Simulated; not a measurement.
# C3Mo2Ho2, PBEsol: a self-consistent calculation at fixed positions

Program: an electronic-structure code (development build), plane waves with its own PAW datasets. The cell is strained, with displaced atoms. It was generated, and needn't be a real material.

## Input

Lengths are in Å, energies in eV and positions fractional. Keys for the starting density, mixing and convergence are left out.

```yaml
crystal:
  lattice:
    - [-0.007868, 3.408378, 0.003643]
    - [5.913475, -1.717951, 0.011334]
    - [2.108858, -0.010714, -5.380365]
  atoms:
    - { symbol: C, position: [0.722439, 0.481917, 0.724609] }
    - { symbol: C, position: [0.165372, 0.510055, 0.300498] }
    - { symbol: C, position: [0.013077, 0.005884, 0.00857] }
    - { symbol: Mo, position: [0.13953, 0.34423, 0.670636] }
    - { symbol: Mo, position: [0.807311, 0.696263, 0.352449] }
    - { symbol: Ho, position: [0.3645, 0.789432, 0.814343] }
    - { symbol: Ho, position: [0.600643, 0.207829, 0.177292] }
kpoints:
  mp_grid: { grid: [6, 3, 4], shift: [0.5, 0.5, 0.5] }
magnetization:
  spin_polarized: false
scf:
  occupations: { method: fermi_dirac, width: 0.0214 }
  lower_state_search: "off"
hamiltonian:
  pseudopotentials: { kind: paw }
  xc: pbesol
basis:
  ecutwfc: 420
```

## Result

- Free energy: -32946.5614 eV per cell, -4706.6516 eV per atom (its zero depends on the PAW datasets)
- Energy extrapolated to zero smearing: -32946.4967 eV per cell
- Valence electrons: 82
- k-points at the start of the run: 36
- Spin: not polarised

Electrons near each atom are the smooth valence density's integral over a sphere (radii in Å: C 1.06, Mo 1.40, Ho 1.40). The spheres may overlap, only waves up to 11 Å⁻¹ are summed, and the values aren't ionic charges.

| Atom | Electrons |
|---|---|
| C 1 | 4.10 |
| C 2 | 3.90 |
| C 3 | 3.67 |
| Mo 4 | 13.32 |
| Mo 5 | 13.04 |
| Ho 6 | 18.99 |
| Ho 7 | 19.05 |

Long-wave Fourier components of the smooth valence density, as the integral over the cell of the density times exp(-iG·r), in electrons:

| h k l | d, Å | Re | Im |
|---|---|---|---|
| 0 1 0 | 5.507 | -4.52 | 1.09 |
| 0 0 1 | 5.385 | 4.53 | 1.22 |
| 0 1 1 | 4.823 | -0.06 | -5.69 |
| 0 1 -1 | 3.298 | 23.3 | 0.11 |
| 1 -1 0 | 3.259 | -13.9 | -0.33 |
| 1 0 0 | 3.253 | -9.16 | -0.84 |
| 1 -1 -1 | 2.934 | 8.05 | 0.87 |
| 1 0 1 | 2.924 | 12.6 | 0.18 |
| 0 2 1 | 2.918 | -26.2 | 0.52 |
| 0 1 2 | 2.863 | -26.2 | 0.21 |
| 0 2 0 | 2.753 | -23.8 | 1.78 |
| 0 0 2 | 2.692 | -23.4 | 0.27 |
| 1 0 -1 | 2.663 | -30.5 | -3.54 |
| 1 -1 1 | 2.662 | -27.9 | -4.82 |

This state isn't known to be the ground state. Spin polarisation was switched off, and a magnetic state may lie much lower.
